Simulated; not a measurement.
# S6B2I2, PBEsol with spin-orbit coupling: a self-consistent calculation at fixed positions

Program: an electronic-structure code (development build), plane waves with its own PAW datasets. The cell is a known structure type with other elements put in, at an estimated volume. It was generated, and needn't be a real material.

## Input

Lengths are in Å, energies in eV and positions fractional. Keys for the starting density, mixing and convergence are left out.

```yaml
crystal:
  lattice:
    - [-2.80585, 0.0, 6.337743]
    - [6.078484, 0.0, 0.0]
    - [1.636317, 5.968373, 3.168872]
  atoms:
    - { symbol: S, position: [0.07831, 0.09689, 0.86722] }
    - { symbol: S, position: [0.94553, 0.46411, 0.13278] }
    - { symbol: B, position: [0.7241, 0.8051, 0.0478] }
    - { symbol: B, position: [0.7719, 0.3529, 0.9522] }
    - { symbol: S, position: [0.51661, 0.96001, 0.10538] }
    - { symbol: S, position: [0.62199, 0.56539, 0.89462] }
    - { symbol: S, position: [0.69343, 0.57983, 0.33474] }
    - { symbol: S, position: [0.02817, 0.41457, 0.66526] }
    - { symbol: I, position: [0.11348, 0.0855, 0.35108] }
    - { symbol: I, position: [0.46456, 0.93658, 0.64892] }
kpoints:
  mp_grid: { grid: [3, 4, 3], shift: [0.5, 0.5, 0.0] }
magnetization:
  noncollinear: true
  spin_orbit: true
scf:
  occupations: { method: fermi_dirac }
hamiltonian:
  pseudopotentials: { kind: paw_fr }
  xc: pbesol
basis:
  ecutwfc: 420
```

## Result

- Free energy: -20484.0675 eV per cell, -2048.4068 eV per atom (its zero depends on the PAW datasets)
- Energy extrapolated to zero smearing: -20483.9340 eV per cell
- Valence electrons: 76
- k-points at the start of the run: 18
- Spin: spinor wavefunctions, with every site's spin moment under 0.01 μB

Electrons near each atom are the smooth valence density's integral over a sphere (radii in Å: S 1.32, B 1.15, I 1.40). The spheres may overlap, only waves up to 11 Å⁻¹ are summed, and the values aren't ionic charges.

| Atom | Electrons |
|---|---|
| S 1 | 5.13 |
| S 2 | 5.13 |
| B 3 | 2.84 |
| B 4 | 2.84 |
| S 5 | 5.27 |
| S 6 | 5.27 |
| S 7 | 5.13 |
| S 8 | 5.13 |
| I 9 | 14.88 |
| I 10 | 14.88 |

Long-wave Fourier components of the smooth valence density, as its integral over the cell times exp(-iG·r), in electrons:

| h k l | d, Å | Re | Im |
|---|---|---|---|
| 0 0 1 | 5.968 | -3.59 | 0.00 |
| 1 0 0 | 5.598 | 0.22 | -1.32 |
| 1 0 1 | 5.598 | 0.22 | -1.32 |
| 0 1 0 | 5.039 | 16.0 | -2.15 |
| 0 1 1 | 5.039 | -15.9 | 2.15 |
| 1 -1 -1 | 4.005 | 6.11 | 15.6 |
| 1 -1 1 | 4.005 | -6.11 | -15.6 |
| 1 0 2 | 3.370 | 0.24 | 20.4 |
| 1 0 -1 | 3.370 | 0.24 | 20.4 |
| 2 -1 0 | 3.279 | 17.8 | -4.07 |
| 2 -1 1 | 3.279 | -17.8 | 4.07 |
| 0 1 -1 | 3.235 | -5.19 | 0.40 |
| 0 1 2 | 3.235 | 5.19 | -0.40 |
| 2 0 1 | 3.169 | -13.3 | 10.1 |

This state isn't known to be the ground state.
